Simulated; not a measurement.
# I2C6N2H4, BLYP: a self-consistent calculation at fixed positions

Program: an electronic-structure code (development build), plane waves with its own PAW datasets. The cell is strained, with displaced atoms. It was generated, and needn't be a real material.

## Input

Lengths are in Å, energies in eV and positions fractional. Keys for the starting density, mixing and convergence are left out.

```yaml
crystal:
  lattice:
    - [4.32978, -0.049186, -0.044582]
    - [-0.526992, 7.439679, -0.053288]
    - [-1.376793, -3.230493, 7.223584]
  atoms:
    - { symbol: I, position: [0.827444, 0.285574, 0.67959] }
    - { symbol: I, position: [0.173496, 0.713489, 0.316477] }
    - { symbol: C, position: [0.955817, 0.44573, 0.541773] }
    - { symbol: C, position: [0.037258, 0.550391, 0.454136] }
    - { symbol: "N", position: [0.622267, 0.081555, 0.884372] }
    - { symbol: "N", position: [0.367805, 0.91672, 0.107934] }
    - { symbol: C, position: [0.611119, 0.89219, 0.850942] }
    - { symbol: C, position: [0.395653, 0.118607, 0.156086] }
    - { symbol: H, position: [0.685735, 0.789628, 0.724216] }
    - { symbol: H, position: [0.305739, 0.205543, 0.272287] }
    - { symbol: C, position: [0.491516, 0.808137, 0.963625] }
    - { symbol: C, position: [0.514528, 0.19049, 0.036735] }
    - { symbol: H, position: [0.492402, 0.650544, 0.921623] }
    - { symbol: H, position: [0.508149, 0.346246, 0.078086] }
kpoints:
  mp_grid: { grid: [4, 3, 3], shift: [0.5, 0.0, 0.0] }
magnetization:
  spin_polarized: false
scf:
  occupations: { method: methfessel_paxton, width: 0.2553 }
  lower_state_search: "off"
hamiltonian:
  pseudopotentials: { kind: paw }
  xc: blyp
basis:
  ecutwfc: 420
```

## Result

- Free energy: -17402.1040 eV per cell, -1243.0074 eV per atom (its zero depends on the PAW datasets)
- Energy extrapolated to zero smearing: -17402.1040 eV per cell
- Valence electrons: 72
- k-points at the start of the run: 18
- Spin: not polarised

Electrons near each atom are the smooth valence density's integral over a sphere (radii in Å: I 1.40, C 1.06, N 1.02, H 0.66). The spheres may overlap, only waves up to 11 Å⁻¹ are summed, and the values aren't ionic charges.

| Atom | Electrons |
|---|---|
| I 1 | 15.12 |
| I 2 | 15.09 |
| C 3 | 4.14 |
| C 4 | 4.12 |
| N 5 | 5.45 |
| N 6 | 5.35 |
| C 7 | 4.78 |
| C 8 | 4.69 |
| H 9 | 0.83 |
| H 10 | 0.90 |
| C 11 | 4.73 |
| C 12 | 4.75 |
| H 13 | 0.88 |
| H 14 | 0.89 |

Long-wave Fourier components of the smooth valence density, as the integral over the cell of the density times exp(-iG·r), in electrons:

| h k l | d, Å | Re | Im |
|---|---|---|---|
| 0 0 1 | 7.183 | -0.26 | -0.18 |
| 0 1 0 | 6.753 | 1.77 | -0.23 |
| 0 1 -1 | 6.444 | -2.51 | 0.10 |
| 1 0 0 | 4.202 | -0.65 | 0.12 |
| 0 1 1 | 4.133 | 35.7 | 0.74 |
| 1 0 -1 | 4.052 | 4.33 | -0.16 |
| 0 1 -2 | 3.922 | 21.1 | -0.24 |
| 1 -1 0 | 3.871 | -38.0 | -0.09 |
| 0 2 -1 | 3.711 | 15.0 | -0.39 |
| 1 1 -1 | 3.594 | -19.7 | 0.54 |
| 0 0 2 | 3.592 | -6.82 | -0.18 |
| 1 -1 1 | 3.451 | -6.76 | -0.12 |
| 0 2 0 | 3.377 | -16.9 | -0.08 |
| 1 -1 -1 | 3.366 | 19.4 | -0.16 |

This state isn't known to be the ground state.
